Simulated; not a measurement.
# O8Bi2N4Ca2, r2SCAN: a self-consistent calculation at fixed positions

Program: an electronic-structure code (development build), plane waves with its own PAW datasets. The cell is a known structure type with other elements put in, at an estimated volume. It was generated, and needn't be a real material.

## Input

Lengths are in Å, energies in eV and positions fractional. Keys for the starting density, mixing and convergence are left out.

```yaml
crystal:
  lattice:
    - [-4.149967, 5.698783, 0.0]
    - [4.149967, 0.0, 5.619976]
    - [4.149967, 5.698783, 0.0]
  atoms:
    - { symbol: O, position: [0.9113, 0.0852, 0.4075] }
    - { symbol: O, position: [0.1739, 0.0852, 0.5073] }
    - { symbol: O, position: [0.5073, 0.9148, 0.1739] }
    - { symbol: O, position: [0.4075, 0.9148, 0.9113] }
    - { symbol: Bi, position: [0.25, 0.5, 0.25] }
    - { symbol: "N", position: [0.5187, 0.0374, 0.9813] }
    - { symbol: "N", position: [0.9813, 0.9626, 0.5187] }
    - { symbol: Ca, position: [0.75, 0.5, 0.75] }
    - { symbol: O, position: [0.7952, 0.471, 0.3964] }
    - { symbol: O, position: [0.6758, 0.471, 0.1326] }
    - { symbol: O, position: [0.1326, 0.529, 0.6758] }
    - { symbol: O, position: [0.3964, 0.529, 0.7952] }
    - { symbol: Ca, position: [0.5, 0.0, 0.5] }
    - { symbol: Bi, position: [0.0, 0.0, 0.0] }
    - { symbol: "N", position: [0.7941, 0.5882, 0.2059] }
    - { symbol: "N", position: [0.2059, 0.4118, 0.7941] }
kpoints:
  mp_grid: { grid: [3, 3, 3], shift: [0.5, 0.0, 0.5] }
magnetization:
  spin_polarized: false
scf:
  occupations: { method: fermi_dirac }
  lower_state_search: "off"
hamiltonian:
  pseudopotentials: { kind: paw }
  xc: r2scan
basis:
  ecutwfc: 500
```

## Result

- Free energy: -34541.5944 eV per cell, -2158.8496 eV per atom (its zero depends on the PAW datasets)
- Energy extrapolated to zero smearing: -34541.4419 eV per cell
- Valence electrons: 118
- k-points at the start of the run: 8
- Spin: not polarised

Electrons near each atom are the smooth valence density's integral over a sphere (radii in Å: O 0.95, Bi 1.40, N 1.02, Ca 1.40). The spheres may overlap, only waves up to 11 Å⁻¹ are summed, and the values aren't ionic charges.

| Atom | Electrons |
|---|---|
| O 1 | 5.92 |
| O 2 | 5.92 |
| O 3 | 5.92 |
| O 4 | 5.92 |
| Bi 5 | 12.54 |
| N 6 | 5.86 |
| N 7 | 5.86 |
| Ca 8 | 8.31 |
| O 9 | 5.89 |
| O 10 | 5.89 |
| O 11 | 5.89 |
| O 12 | 5.89 |
| Ca 13 | 8.22 |
| Bi 14 | 12.78 |
| N 15 | 5.75 |
| N 16 | 5.75 |

Long-wave Fourier components of the smooth valence density, as its integral over the cell times exp(-iG·r), in electrons:

| h k l | d, Å | Re | Im |
|---|---|---|---|
| 0 0 1 | 5.761 | 2.16 | -4.97 |
| 0 1 1 | 5.761 | 2.16 | 4.97 |
| 1 0 0 | 5.761 | 2.16 | -4.97 |
| 1 -1 0 | 5.761 | 2.16 | 4.97 |
| 1 0 1 | 5.699 | -1.31 | 0.00 |
| 0 1 0 | 5.620 | -1.59 | 0.00 |
| 1 -1 -1 | 4.150 | 0.88 | 0.00 |
| 1 1 1 | 4.002 | 5.65 | 0.00 |
| 1 -1 1 | 4.002 | 5.65 | 0.00 |
| 0 1 2 | 3.355 | 56.2 | 0.00 |
| 2 -1 0 | 3.355 | 56.2 | 0.00 |
| 1 0 -1 | 3.338 | -13.5 | 0.00 |
| 1 -2 -1 | 3.338 | -13.5 | 0.00 |
| 1 0 2 | 3.302 | 9.60 | 5.14 |

This state isn't known to be the ground state.
